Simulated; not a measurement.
# Na2TeO2, a composed functional: a self-consistent calculation at fixed positions

Program: an electronic-structure code (development build), plane waves with its own PAW datasets. The cell is a known structure type with other elements put in, at an estimated volume. It was generated, and needn't be a real material.

## Input

Lengths are in Å, energies in eV and positions fractional. Keys for the starting density, mixing and convergence are left out.

```yaml
crystal:
  lattice:
    - [-2.920916, 2.920916, 2.921562]
    - [2.920916, -2.920916, 2.921562]
    - [2.920916, 2.920916, -2.921562]
  atoms:
    - { symbol: Na, position: [0.75, 0.25, 0.5] }
    - { symbol: Na, position: [0.25, 0.75, 0.5] }
    - { symbol: Te, position: [0.5, 0.5, 0.0] }
    - { symbol: O, position: [0.89724, 0.89724, 0.0] }
    - { symbol: O, position: [0.10276, 0.10276, 0.0] }
kpoints:
  mp_grid: { grid: [4, 4, 4], shift: [0.0, 0.0, 0.0] }
magnetization:
  spin_polarized: false
scf:
  occupations: { method: fermi_dirac, width: 0.0102 }
  lower_state_search: "off"
hamiltonian:
  pseudopotentials: { kind: paw }
  xc: { exchange: { rpbe: 0.6, b88: 0.4 }, correlation: pbe }
basis:
  ecutwfc: 420
```

## Result

- Free energy: -11104.3319 eV per cell, -2220.8664 eV per atom (its zero depends on the PAW datasets)
- Energy extrapolated to zero smearing: -11104.3305 eV per cell
- Valence electrons: 46
- k-points at the start of the run: 13
- Spin: not polarised

Electrons near each atom are the smooth valence density's integral over a sphere (radii in Å: Na 1.40, Te 1.40, O 0.95). The spheres may overlap, only waves up to 11 Å⁻¹ are summed, and the values aren't ionic charges.

| Atom | Electrons |
|---|---|
| Na 1 | 8.19 |
| Na 2 | 8.19 |
| Te 3 | 14.08 |
| O 4 | 6.15 |
| O 5 | 6.15 |

Long-wave Fourier components of the smooth valence density, as its integral over the cell times exp(-iG·r), in electrons:

| h k l | d, Å | Re | Im |
|---|---|---|---|
| 0 1 0 | 4.131 | -3.73 | 0.00 |
| 0 1 -1 | 4.131 | -3.73 | 0.00 |
| 1 0 0 | 4.131 | -3.73 | 0.00 |
| 1 0 -1 | 4.131 | -3.73 | 0.00 |
| 0 0 1 | 4.131 | 7.26 | 0.00 |
| 1 -1 0 | 4.131 | 7.26 | 0.00 |
| 1 1 -1 | 2.922 | -1.76 | 0.00 |
| 1 -1 1 | 2.921 | 30.6 | 0.00 |
| 1 -1 -1 | 2.921 | 30.6 | 0.00 |
| 0 2 -1 | 2.385 | 21.3 | 0.00 |
| 1 1 0 | 2.385 | 21.3 | 0.00 |
| 1 1 -2 | 2.385 | 21.3 | 0.00 |
| 2 0 -1 | 2.385 | 21.3 | 0.00 |
| 0 1 1 | 2.385 | -1.60 | 0.00 |

This state isn't known to be the ground state.
